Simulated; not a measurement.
# Sn4Ga2Nb10, a composed functional: a self-consistent calculation at fixed positions

Program: an electronic-structure code (development build), plane waves with its own PAW datasets. The cell is strained, with displaced atoms. It was generated, and needn't be a real material.

## Input

Lengths are in Å, energies in eV and positions fractional. Keys for the starting density, mixing and convergence are left out.

```yaml
crystal:
  lattice:
    - [0.019144, -0.029824, 5.109869]
    - [5.251024, -5.303698, 2.604999]
    - [5.289436, 5.361254, -2.565854]
  atoms:
    - { symbol: Sn, position: [0.664636, 0.485419, 0.829863] }
    - { symbol: Sn, position: [0.173091, 0.156998, 0.498755] }
    - { symbol: Sn, position: [0.318689, 0.503887, 0.170955] }
    - { symbol: Sn, position: [0.825357, 0.839295, 0.494619] }
    - { symbol: Ga, position: [0.251255, 0.004587, 0.992895] }
    - { symbol: Ga, position: [0.743216, 0.010754, 0.006109] }
    - { symbol: Nb, position: [0.729033, 0.520045, 0.484831] }
    - { symbol: Nb, position: [0.224781, 0.511762, 0.50656] }
    - { symbol: Nb, position: [0.213234, 0.868506, 0.286843] }
    - { symbol: Nb, position: [0.087578, 0.694774, 0.868103] }
    - { symbol: Nb, position: [0.784866, 0.144791, 0.706756] }
    - { symbol: Nb, position: [0.942969, 0.280167, 0.159586] }
    - { symbol: Nb, position: [0.284446, 0.295415, 0.860194] }
    - { symbol: Nb, position: [0.41958, 0.859672, 0.705846] }
    - { symbol: Nb, position: [0.733015, 0.713826, 0.154347] }
    - { symbol: Nb, position: [0.566576, 0.149808, 0.303307] }
kpoints:
  mp_grid: { grid: [4, 3, 3], shift: [0.5, 0.0, 0.0] }
magnetization:
  spin_polarized: false
scf:
  occupations: { method: fermi_dirac }
  lower_state_search: "off"
hamiltonian:
  pseudopotentials: { kind: paw }
  xc: { exchange: b88, correlation: lda }
basis:
  ecutwfc: 420
```

## Result

- Free energy: -78183.9080 eV per cell, -4886.4943 eV per atom (its zero depends on the PAW datasets)
- Energy extrapolated to zero smearing: -78183.7395 eV per cell
- Valence electrons: 212
- k-points at the start of the run: 18
- Spin: not polarised

Electrons near each atom are the smooth valence density's integral over a sphere (radii in Å: Sn 1.40, Ga 1.40, Nb 1.40). The spheres may overlap, only waves up to 11 Å⁻¹ are summed, and the values aren't ionic charges.

| Atom | Electrons |
|---|---|
| Sn 1 | 12.69 |
| Sn 2 | 12.78 |
| Sn 3 | 12.77 |
| Sn 4 | 12.80 |
| Ga 5 | 12.61 |
| Ga 6 | 12.61 |
| Nb 7 | 11.65 |
| Nb 8 | 11.67 |
| Nb 9 | 11.45 |
| Nb 10 | 11.34 |
| Nb 11 | 11.43 |
| Nb 12 | 11.42 |
| Nb 13 | 11.42 |
| Nb 14 | 11.36 |
| Nb 15 | 11.38 |
| Nb 16 | 11.44 |

Long-wave Fourier components of the smooth valence density, as its integral over the cell times exp(-iG·r), in electrons:

| h k l | d, Å | Re | Im |
|---|---|---|---|
| 0 0 1 | 7.527 | 3.21 | -2.89 |
| 0 1 0 | 7.445 | 6.83 | -0.90 |
| 0 1 -1 | 5.317 | 4.79 | -1.22 |
| 0 1 1 | 5.270 | 7.62 | -3.17 |
| 1 1 -1 | 4.627 | 0.91 | -0.54 |
| 1 1 0 | 4.611 | -1.19 | 1.53 |
| 1 0 0 | 4.585 | 0.82 | -2.70 |
| 1 0 -1 | 4.584 | -0.31 | 0.27 |
| 0 0 2 | 3.764 | 8.30 | 3.33 |
| 0 2 0 | 3.723 | 12.0 | -5.19 |
| 1 1 -2 | 3.498 | -11.8 | 3.04 |
| 1 2 -1 | 3.494 | 5.29 | -0.55 |
| 1 2 0 | 3.480 | -8.38 | -5.29 |
| 1 1 1 | 3.479 | 8.92 | 4.72 |

This state isn't known to be the ground state.
